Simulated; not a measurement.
# TmPd2Si2, PBE: a self-consistent calculation at fixed positions

Program: an electronic-structure code (development build), plane waves with its own PAW datasets. The cell is a slab in vacuum. It was generated, and needn't be a real material.

## Input

Lengths are in Å, energies in eV and positions fractional. Keys for the starting density, mixing and convergence are left out.

```yaml
crystal:
  lattice:
    - [4.205435, 0.0, 0.0]
    - [0.134161, 4.262596, 0.0]
    - [0.0, 0.0, 20.72459778]
  atoms:
    - { symbol: Tm, position: [0.419964, 0.438305, 0.58985935] }
    - { symbol: Pd, position: [0.929507, 0.441685, 0.47455702] }
    - { symbol: Pd, position: [0.431879, 0.946393, 0.47204476] }
    - { symbol: Si, position: [0.442557, 0.431514, 0.41014065] }
    - { symbol: Si, position: [0.937966, 0.942275, 0.53097082] }
kpoints:
  mp_grid: { grid: [4, 4, 1], shift: [0.5, 0.5, 0.0] }
magnetization:
  spin_polarized: true
scf:
  occupations: { method: fermi_dirac }
hamiltonian:
  pseudopotentials: { kind: paw }
  xc: pbe
efield:
  axis: 3
  dipole_correction: true
basis:
  ecutwfc: 420
```

## Result

- Free energy: -28129.8294 eV per cell, -5625.9659 eV per atom (its zero depends on the PAW datasets)
- Energy extrapolated to zero smearing: -28129.6393 eV per cell
- Valence electrons: 67
- k-points at the start of the run: 8
- Spin: collinear
- Total spin moment of the cell: about 1.2 μB

Electrons near each atom are the smooth valence density's integral over a sphere (radii in Å: Tm 1.40, Pd 1.40, Si 1.40). The spheres may overlap, only waves up to 11 Å⁻¹ are summed, and the values aren't ionic charges. The spin moments are the program's own, from other spheres that don't overlap.

| Atom | Electrons | Spin moment, μB |
|---|---|---|
| Tm 1 | 20.76 | 1.21 |
| Pd 2 | 17.47 | 0.00 |
| Pd 3 | 17.46 | 0.00 |
| Si 4 | 3.18 | 0.00 |
| Si 5 | 3.52 | 0.00 |

Long-wave Fourier components of the smooth valence density, as its integral over the cell times exp(-iG·r), in electrons:

| h k l | d, Å | Re | Im |
|---|---|---|---|
| 0 0 1 | 20.725 | -61.5 | 4.84 |
| 0 0 2 | 10.362 | 47.0 | -6.62 |
| 0 0 3 | 6.908 | -28.6 | 3.64 |
| 0 0 4 | 5.181 | 11.9 | 3.87 |
| 0 1 0 | 4.263 | -16.7 | -7.43 |
| 1 0 0 | 4.203 | -16.0 | -8.51 |
| 0 1 1 | 4.175 | 16.9 | -1.67 |
| 0 1 -1 | 4.175 | 10.7 | 14.1 |
| 0 0 5 | 4.145 | -0.69 | -14.0 |
| 1 0 1 | 4.120 | 17.3 | 0.10 |
| 1 0 -1 | 4.120 | 9.10 | 13.9 |
| 0 1 2 | 3.942 | -11.4 | 10.1 |
| 0 1 -2 | 3.942 | -1.09 | -16.3 |
| 1 0 2 | 3.895 | -12.6 | 8.38 |

This state isn't known to be the ground state. An open f shell has many self-consistent states, and a run often ends in a higher one.
